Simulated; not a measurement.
# SnB2O6MgCo, r2SCAN +U: a self-consistent calculation at fixed positions

Program: an electronic-structure code (development build), plane waves with its own PAW datasets. The cell is a crystal's, with a point defect. It was generated, and needn't be a real material.

## Input

Lengths are in Å, energies in eV and positions fractional. Keys for the starting density, mixing and convergence are left out.

```yaml
crystal:
  lattice:
    - [2.448809, 4.371081, -0.008875]
    - [-2.522991, 4.413909, -0.006555]
    - [-2.500717, 1.476157, 5.283032]
  atoms:
    - { symbol: Sn, position: [0.514511, 0.000859, 0.49578] }
    - { symbol: B, position: [0.275842, 0.45595, 0.814943] }
    - { symbol: B, position: [0.731261, 0.547982, 0.185455] }
    - { symbol: O, position: [0.522694, 0.243628, 0.735353] }
    - { symbol: O, position: [0.236728, 0.788322, 0.734167] }
    - { symbol: O, position: [0.984509, 0.488455, 0.740775] }
    - { symbol: O, position: [0.479913, 0.747648, 0.2678] }
    - { symbol: O, position: [0.779899, 0.219775, 0.259574] }
    - { symbol: O, position: [0.020678, 0.501697, 0.268111] }
    - { symbol: Mg, position: [0.005621, 0.998716, 0.001955] }
    - { symbol: Co, position: [0.096106, 0.791513, 0.461612], spin: 3.0 }
kpoints:
  mp_grid: { grid: [4, 5, 4], shift: [0.5, 0.5, 0.0] }
magnetization:
  spin_polarized: true
scf:
  occupations: { method: fermi_dirac }
  lower_state_search: "off"
hamiltonian:
  pseudopotentials: { kind: paw }
  xc: r2scan
  hubbard:
    projectors: all-electron-ortho-atomic
    sites: [{ species: Co, l: d, u_eff: 6.78 }]
total_charge: -2
basis:
  ecutwfc: 500
```

## Result

- Free energy: -16798.8308 eV per cell, -1527.1664 eV per atom (its zero depends on the PAW datasets)
- Energy extrapolated to zero smearing: -16798.8012 eV per cell
- Valence electrons: 85
- k-points at the start of the run: 40
- Spin: collinear
- Total spin moment of the cell: about 1.0 μB

Electrons near each atom are the smooth valence density's integral over a sphere (radii in Å: Sn 1.40, B 1.15, O 0.95, Mg 1.40, Co 1.39). The spheres may overlap, only waves up to 11 Å⁻¹ are summed, and the values aren't ionic charges. The spin moments are the program's own, from other spheres that don't overlap.

| Atom | Electrons | Spin moment, μB |
|---|---|---|
| Sn 1 | 12.47 | 0.00 |
| B 2 | 5.07 | -0.08 |
| B 3 | 5.13 | -0.07 |
| O 4 | 5.93 | 0.00 |
| O 5 | 5.99 | -0.02 |
| O 6 | 5.94 | 0.00 |
| O 7 | 5.94 | 0.00 |
| O 8 | 6.07 | -0.03 |
| O 9 | 5.92 | 0.00 |
| Mg 10 | 9.11 | 0.01 |
| Co 11 | 18.29 | 1.55 |

Eigenvalues of the Hubbard occupation matrices (spin up; spin down):

- Co 11 3d: 0.94 0.97 0.98 0.98 0.99; 0.06 0.10 0.94 0.97 0.98

Long-wave Fourier components of the smooth valence density, as its integral over the cell times exp(-iG·r), in electrons:

| h k l | d, Å | Re | Im |
|---|---|---|---|
| 0 0 1 | 5.284 | -18.8 | -4.04 |
| 1 1 0 | 4.236 | 9.51 | 9.25 |
| 0 1 1 | 4.202 | -1.62 | -14.4 |
| 1 0 0 | 4.143 | 10.6 | -7.66 |
| 1 1 1 | 3.836 | -1.79 | -12.4 |
| 0 1 0 | 3.821 | 9.92 | 13.2 |
| 1 0 -1 | 3.780 | -2.68 | 9.90 |
| 1 1 -1 | 2.948 | 12.3 | -6.45 |
| 0 1 2 | 2.931 | 20.4 | 12.3 |
| 1 0 1 | 2.909 | 11.6 | 3.31 |
| 0 0 2 | 2.642 | -1.30 | 6.04 |
| 1 1 2 | 2.566 | 2.92 | 10.8 |
| 0 1 -1 | 2.565 | -7.33 | -10.5 |
| 1 0 -2 | 2.554 | 3.65 | -9.54 |

This state isn't known to be the ground state.
